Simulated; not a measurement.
# Fe2O4Ag2, r2SCAN +U: a self-consistent calculation at fixed positions

Program: an electronic-structure code (development build), plane waves with its own PAW datasets. The cell matches entry 2105341 of the Crystallography Open Database, at 1.044 times its volume per atom.

## Input

Lengths are in Å, energies in eV and positions fractional. Keys for the starting density, mixing and convergence are left out.

```yaml
crystal:
  lattice:
    - [3.08245017, 0.0, 0.0]
    - [-1.54122508, 2.66947893, 0.0]
    - [0.0, 0.0, 12.57221778]
  atoms:
    - { symbol: Fe, position: [0.0, 0.0, 0.0] }
    - { symbol: Fe, position: [0.0, 0.0, 0.5] }
    - { symbol: O, position: [0.3333, 0.6667, 0.0833] }
    - { symbol: O, position: [0.6666, 0.3333, 0.5833] }
    - { symbol: O, position: [0.3333, 0.6667, 0.4167] }
    - { symbol: O, position: [0.6667, 0.3334, 0.9167] }
    - { symbol: Ag, position: [0.3333, 0.6667, 0.25] }
    - { symbol: Ag, position: [0.6666, 0.3333, 0.75] }
kpoints:
  mp_grid: { grid: [7, 7, 2], shift: [0.0, 0.0, 0.0] }
magnetization:
  spin_polarized: true
scf:
  occupations: { method: fermi_dirac }
hamiltonian:
  pseudopotentials: { kind: paw }
  xc: r2scan
  hubbard:
    projectors: all-electron-ortho-atomic
    sites: [{ species: Fe, l: d, u_eff: 1.81 }]
total_charge: 2
basis:
  ecutwfc: 500
```

## Result

- Free energy: -26471.4513 eV per cell, -3308.9314 eV per atom (its zero depends on the PAW datasets)
- Energy extrapolated to zero smearing: -26471.3903 eV per cell
- Valence electrons: 92
- k-points at the start of the run: 50
- Spin: collinear
- Total spin moment of the cell: about 8.0 μB

Electrons near each atom are the smooth valence density's integral over a sphere (radii in Å: Fe 1.40, O 0.95, Ag 1.40). The spheres may overlap, only waves up to 11 Å⁻¹ are summed, and the values aren't ionic charges. The spin moments are the program's own, from other spheres that don't overlap.

| Atom | Electrons | Spin moment, μB |
|---|---|---|
| Fe 1 | 15.29 | 3.94 |
| Fe 2 | 15.29 | 3.94 |
| O 3 | 5.59 | 0.01 |
| O 4 | 5.59 | 0.01 |
| O 5 | 5.59 | 0.01 |
| O 6 | 5.59 | 0.01 |
| Ag 7 | 17.82 | -0.23 |
| Ag 8 | 17.82 | -0.23 |

Long-wave Fourier components of the smooth valence density, as its integral over the cell times exp(-iG·r), in electrons:

| h k l | d, Å | Re | Im |
|---|---|---|---|
| 0 0 2 | 6.286 | 5.95 | 0.00 |
| 0 0 4 | 3.143 | 39.5 | 0.00 |
| 1 0 0 | 2.670 | 1.05 | 0.00 |
| 1 -1 0 | 2.670 | 1.05 | -0.01 |
| 0 1 0 | 2.670 | 1.06 | 0.00 |
| 1 0 1 | 2.611 | -26.3 | -0.01 |
| 1 0 -1 | 2.611 | 26.3 | 0.01 |
| 1 -1 1 | 2.611 | 26.3 | 0.01 |
| 1 -1 -1 | 2.611 | -26.3 | -0.01 |
| 0 1 1 | 2.611 | 26.3 | 0.00 |
| 0 1 -1 | 2.611 | -26.3 | 0.00 |
| 1 0 2 | 2.457 | 26.4 | 0.00 |
| 1 0 -2 | 2.457 | 26.4 | 0.00 |
| 1 -1 2 | 2.457 | 26.4 | 0.00 |

This state isn't known to be the ground state.
